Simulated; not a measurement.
# Cu6Se4, r2SCAN: a self-consistent calculation at fixed positions

Program: an electronic-structure code (development build), plane waves with its own PAW datasets. The cell is strained, with displaced atoms. It was generated, and needn't be a real material.

## Input

Lengths are in Å, energies in eV and positions fractional. Keys for the starting density, mixing and convergence are left out.

```yaml
crystal:
  lattice:
    - [6.330329, -0.008608, 0.158119]
    - [-0.008608, 6.642061, -0.11343]
    - [0.105668, -0.075803, 4.38536]
  atoms:
    - { symbol: Cu, position: [0.995245, 3.9e-05, 0.997069] }
    - { symbol: Cu, position: [0.495036, 0.486114, 0.015854] }
    - { symbol: Cu, position: [0.637797, 0.846419, 0.22265] }
    - { symbol: Cu, position: [0.861318, 0.355411, 0.751343] }
    - { symbol: Cu, position: [0.362139, 0.131641, 0.224442] }
    - { symbol: Cu, position: [0.180312, 0.644375, 0.81666] }
    - { symbol: Se, position: [0.276514, 0.768692, 0.283086] }
    - { symbol: Se, position: [0.772992, 0.706208, 0.74356] }
    - { symbol: Se, position: [0.7233, 0.221806, 0.298157] }
    - { symbol: Se, position: [0.222721, 0.271349, 0.743156] }
kpoints:
  mp_grid: { grid: [3, 3, 4], shift: [0.5, 0.5, 0.5] }
magnetization:
  spin_polarized: false
scf:
  occupations: { method: fermi_dirac, width: 0.0891 }
  lower_state_search: "off"
hamiltonian:
  pseudopotentials: { kind: paw }
  xc: r2scan
basis:
  ecutwfc: 500
```

## Result

- Free energy: -61701.3907 eV per cell, -6170.1391 eV per atom (its zero depends on the PAW datasets)
- Energy extrapolated to zero smearing: -61701.2977 eV per cell
- Valence electrons: 178
- k-points at the start of the run: 18
- Spin: not polarised

Electrons near each atom are the smooth valence density's integral over a sphere (radii in Å: Cu 1.40, Se 1.40). The spheres may overlap, only waves up to 11 Å⁻¹ are summed, and the values aren't ionic charges.

| Atom | Electrons |
|---|---|
| Cu 1 | 18.37 |
| Cu 2 | 18.52 |
| Cu 3 | 18.66 |
| Cu 4 | 18.66 |
| Cu 5 | 18.61 |
| Cu 6 | 18.61 |
| Se 7 | 15.21 |
| Se 8 | 15.11 |
| Se 9 | 15.15 |
| Se 10 | 15.19 |

Long-wave Fourier components of the smooth valence density, as its integral over the cell times exp(-iG·r), in electrons:

| h k l | d, Å | Re | Im |
|---|---|---|---|
| 0 1 0 | 6.639 | -1.29 | -0.33 |
| 1 0 0 | 6.325 | -4.31 | -2.44 |
| 1 -1 0 | 4.582 | 4.96 | 2.87 |
| 1 1 0 | 4.576 | 9.76 | -2.75 |
| 0 0 1 | 4.379 | 37.7 | -1.46 |
| 0 1 -1 | 3.715 | -4.40 | 49.7 |
| 1 0 1 | 3.686 | 0.91 | 39.3 |
| 0 1 1 | 3.599 | 1.59 | -39.0 |
| 1 0 -1 | 3.521 | -0.19 | -51.8 |
| 0 2 0 | 3.320 | -26.9 | -2.62 |
| 1 -1 1 | 3.264 | 27.5 | 9.12 |
| 1 1 1 | 3.183 | 26.1 | 1.05 |
| 2 0 0 | 3.162 | -29.7 | 4.48 |
| 1 1 -1 | 3.146 | 20.0 | 12.3 |

This state isn't known to be the ground state.
